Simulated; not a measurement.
# CsCdCl3, a composed functional with spin-orbit coupling: a self-consistent calculation at fixed positions

Program: an electronic-structure code (development build), plane waves with its own PAW datasets. The cell matches entry 1010123 of the Crystallography Open Database, at 1.030 times its volume per atom.

## Input

Lengths are in Å, energies in eV and positions fractional. Keys for the starting density, mixing and convergence are left out.

```yaml
crystal:
  lattice:
    - [5.251822, 0.0, 0.0]
    - [0.0, 5.251822, 0.0]
    - [0.0, 0.0, 5.251822]
  atoms:
    - { symbol: Cs, position: [0.0, 0.0, 0.0] }
    - { symbol: Cd, position: [0.5, 0.5, 0.5] }
    - { symbol: Cl, position: [0.0, 0.5, 0.5] }
    - { symbol: Cl, position: [0.5, 0.0, 0.5] }
    - { symbol: Cl, position: [0.5, 0.5, 0.0] }
kpoints:
  mp_grid: { grid: [2, 2, 2], shift: [0, 0, 0] }
magnetization:
  noncollinear: true
  spin_orbit: true
scf:
  occupations: { method: fermi_dirac, width: 0.1066 }
hamiltonian:
  pseudopotentials: { kind: paw_fr }
  xc:
    exchange: hjs_pbesol
    correlation: pbesol
    exx: { coeff: 0.321, omega: 0.273 }
basis:
  ecutwfc: 420
```

## Result

The hybrid ran on the mesh above. Its free energy and density were then corrected to a 4×4×4 mesh, by adding the change that a PBEsol run showed between the two meshes.

- Free energy: -17043.0108 eV per cell, -3408.6022 eV per atom (its zero depends on the PAW datasets)
- Valence electrons: 50
- k-points at the start of the run: 4
- Spin: spinor wavefunctions, with every site's spin moment under 0.01 μB

Electrons near each atom are the smooth valence density's integral over a sphere (radii in Å: Cs 1.40, Cd 1.40, Cl 1.28). The spheres may overlap, only waves up to 11 Å⁻¹ are summed, and the values aren't ionic charges.

| Atom | Electrons |
|---|---|
| Cs 1 | 6.67 |
| Cd 2 | 18.55 |
| Cl 3 | 6.24 |
| Cl 4 | 6.24 |
| Cl 5 | 6.24 |

Long-wave Fourier components of the smooth valence density, as its integral over the cell times exp(-iG·r), in electrons:

| h k l | d, Å | Re | Im |
|---|---|---|---|
| 0 0 1 | 5.252 | -16.7 | 0.00 |
| 0 1 0 | 5.252 | -16.7 | 0.00 |
| 1 0 0 | 5.252 | -16.7 | 0.00 |
| 0 1 1 | 3.714 | 14.8 | 0.00 |
| 0 1 -1 | 3.714 | 14.8 | 0.00 |
| 1 0 1 | 3.714 | 14.8 | 0.00 |
| 1 0 -1 | 3.714 | 14.8 | 0.00 |
| 1 1 0 | 3.714 | 14.8 | 0.00 |
| 1 -1 0 | 3.714 | 14.8 | 0.00 |
| 1 1 1 | 3.032 | 0.29 | 0.00 |
| 1 1 -1 | 3.032 | 0.29 | 0.00 |
| 1 -1 1 | 3.032 | 0.29 | 0.00 |
| 1 -1 -1 | 3.032 | 0.29 | 0.00 |
| 0 0 2 | 2.626 | 22.8 | 0.00 |

This state isn't known to be the ground state.
